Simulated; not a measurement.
# K4Zr2, HSE06: a self-consistent calculation at fixed positions

Program: an electronic-structure code (development build), plane waves with its own PAW datasets. The cell is strained, with displaced atoms. It was generated, and needn't be a real material.

## Input

Lengths are in Å, energies in eV and positions fractional. Keys for the starting density, mixing and convergence are left out.

```yaml
crystal:
  lattice:
    - [3.396246, 5.638974, 0.082517]
    - [3.275181, -5.569006, -0.141576]
    - [0.062281, -0.136575, -6.630268]
  atoms:
    - { symbol: K, position: [0.71387, 0.355564, 0.757072] }
    - { symbol: K, position: [0.319818, 0.649103, 0.241339] }
    - { symbol: Zr, position: [0.302791, 0.646932, 0.74442] }
    - { symbol: Zr, position: [0.654744, 0.324967, 0.254818] }
    - { symbol: K, position: [0.051666, 0.03029, 0.99056] }
    - { symbol: K, position: [0.966083, 0.959391, 0.479139] }
kpoints:
  mp_grid: { grid: [2, 2, 2], shift: [0, 0, 0] }
magnetization:
  spin_polarized: false
scf:
  occupations: { method: fermi_dirac }
hamiltonian:
  pseudopotentials: { kind: paw }
  xc: hse06
basis:
  ecutwfc: 420
```

## Result

The hybrid ran on the mesh above. Its free energy and density were then corrected to a 3×3×3 mesh, by adding the change that a PBE run showed between the two meshes.

- Free energy: -14516.8018 eV per cell, -2419.4670 eV per atom (its zero depends on the PAW datasets)
- Valence electrons: 60
- k-points at the start of the run: 8
- Spin: not polarised

Electrons near each atom are the smooth valence density's integral over a sphere (radii in Å: K 1.40, Zr 1.40). The spheres may overlap, only waves up to 11 Å⁻¹ are summed, and the values aren't ionic charges.

| Atom | Electrons |
|---|---|
| K 1 | 7.89 |
| K 2 | 7.89 |
| Zr 3 | 9.74 |
| Zr 4 | 9.73 |
| K 5 | 7.85 |
| K 6 | 7.85 |

Long-wave Fourier components of the smooth valence density, as its integral over the cell times exp(-iG·r), in electrons:

| h k l | d, Å | Re | Im |
|---|---|---|---|
| 0 0 1 | 6.625 | 0.15 | -0.55 |
| 1 0 0 | 5.786 | 0.78 | -1.45 |
| 0 1 0 | 5.676 | -4.73 | -0.30 |
| 1 -1 0 | 5.599 | -3.48 | -0.99 |
| 0 1 1 | 4.391 | -3.04 | -4.59 |
| 1 0 -1 | 4.368 | -2.65 | -6.12 |
| 1 -1 -1 | 4.365 | 2.98 | 1.54 |
| 1 0 1 | 4.348 | 2.36 | -0.63 |
| 0 1 -1 | 4.234 | 2.94 | -0.98 |
| 1 -1 1 | 4.193 | -2.97 | -2.52 |
| 1 1 0 | 3.335 | 32.4 | 1.38 |
| 0 0 2 | 3.313 | -12.3 | 1.88 |
| 2 -1 0 | 3.288 | 32.8 | -1.24 |
| 1 -2 0 | 3.228 | 33.5 | -2.60 |

This state isn't known to be the ground state.
